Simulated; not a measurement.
# W10Pb6, r2SCAN: a self-consistent calculation at fixed positions

Program: an electronic-structure code (development build), plane waves with its own PAW datasets. The cell is a known structure type with other elements put in, at an estimated volume. It was generated, and needn't be a real material.

## Input

Lengths are in Å, energies in eV and positions fractional. Keys for the starting density, mixing and convergence are left out.

```yaml
crystal:
  lattice:
    - [8.11092, 0.0, 0.0]
    - [-4.05546, 7.024266, 0.0]
    - [0.0, 0.0, 5.95104]
  atoms:
    - { symbol: W, position: [0.3333, 0.6667, 0.0] }
    - { symbol: W, position: [0.6666, 0.3333, 0.5] }
    - { symbol: W, position: [0.6667, 0.3333, 0.0] }
    - { symbol: W, position: [0.3334, 0.6667, 0.5] }
    - { symbol: W, position: [0.238, 0.0, 0.25] }
    - { symbol: W, position: [0.238, 0.238, 0.75] }
    - { symbol: W, position: [0.0, 0.238, 0.25] }
    - { symbol: W, position: [0.762, 0.0, 0.75] }
    - { symbol: W, position: [0.762, 0.762, 0.25] }
    - { symbol: W, position: [0.0, 0.762, 0.75] }
    - { symbol: Pb, position: [0.606, 0.0, 0.25] }
    - { symbol: Pb, position: [0.606, 0.606, 0.75] }
    - { symbol: Pb, position: [0.0, 0.606, 0.25] }
    - { symbol: Pb, position: [0.394, 0.0, 0.75] }
    - { symbol: Pb, position: [0.394, 0.394, 0.25] }
    - { symbol: Pb, position: [0.0, 0.394, 0.75] }
kpoints:
  mp_grid: { grid: [3, 3, 3], shift: [0.0, 0.0, 0.5] }
magnetization:
  spin_polarized: false
scf:
  occupations: { method: fermi_dirac }
  lower_state_search: "off"
hamiltonian:
  pseudopotentials: { kind: paw }
  xc: r2scan
basis:
  ecutwfc: 500
```

## Result

- Free energy: -175471.1876 eV per cell, -10966.9492 eV per atom (its zero depends on the PAW datasets)
- Energy extrapolated to zero smearing: -175470.8960 eV per cell
- Valence electrons: 224
- k-points at the start of the run: 10
- Spin: not polarised

Electrons near each atom are the smooth valence density's integral over a sphere (radii in Å: W 1.40, Pb 1.40). The spheres may overlap, only waves up to 11 Å⁻¹ are summed, and the values aren't ionic charges.

| Atom | Electrons |
|---|---|
| W 1 | 12.24 |
| W 2 | 12.24 |
| W 3 | 12.24 |
| W 4 | 12.24 |
| W 5 | 12.02 |
| W 6 | 12.02 |
| W 7 | 12.02 |
| W 8 | 12.02 |
| W 9 | 12.02 |
| W 10 | 12.02 |
| Pb 11 | 12.35 |
| Pb 12 | 12.35 |
| Pb 13 | 12.35 |
| Pb 14 | 12.35 |
| Pb 15 | 12.35 |
| Pb 16 | 12.35 |

Long-wave Fourier components of the smooth valence density, as its integral over the cell times exp(-iG·r), in electrons:

| h k l | d, Å | Re | Im |
|---|---|---|---|
| 0 1 0 | 7.024 | -10.2 | 0.00 |
| 1 0 0 | 7.024 | -10.2 | 0.00 |
| 1 -1 0 | 7.024 | -10.2 | 0.00 |
| 1 1 0 | 4.056 | -3.21 | 0.00 |
| 1 -2 0 | 4.056 | -3.21 | 0.00 |
| 2 -1 0 | 4.056 | -3.21 | 0.00 |
| 0 2 0 | 3.512 | -8.20 | 0.00 |
| 2 0 0 | 3.512 | -8.18 | 0.00 |
| 2 -2 0 | 3.512 | -8.18 | 0.00 |
| 1 1 1 | 3.351 | 6.70 | 0.00 |
| 1 1 -1 | 3.351 | -6.70 | 0.00 |
| 1 -2 1 | 3.351 | 6.70 | 0.00 |
| 1 -2 -1 | 3.351 | -6.70 | 0.00 |
| 2 -1 1 | 3.351 | -6.70 | 0.00 |

This state isn't known to be the ground state.
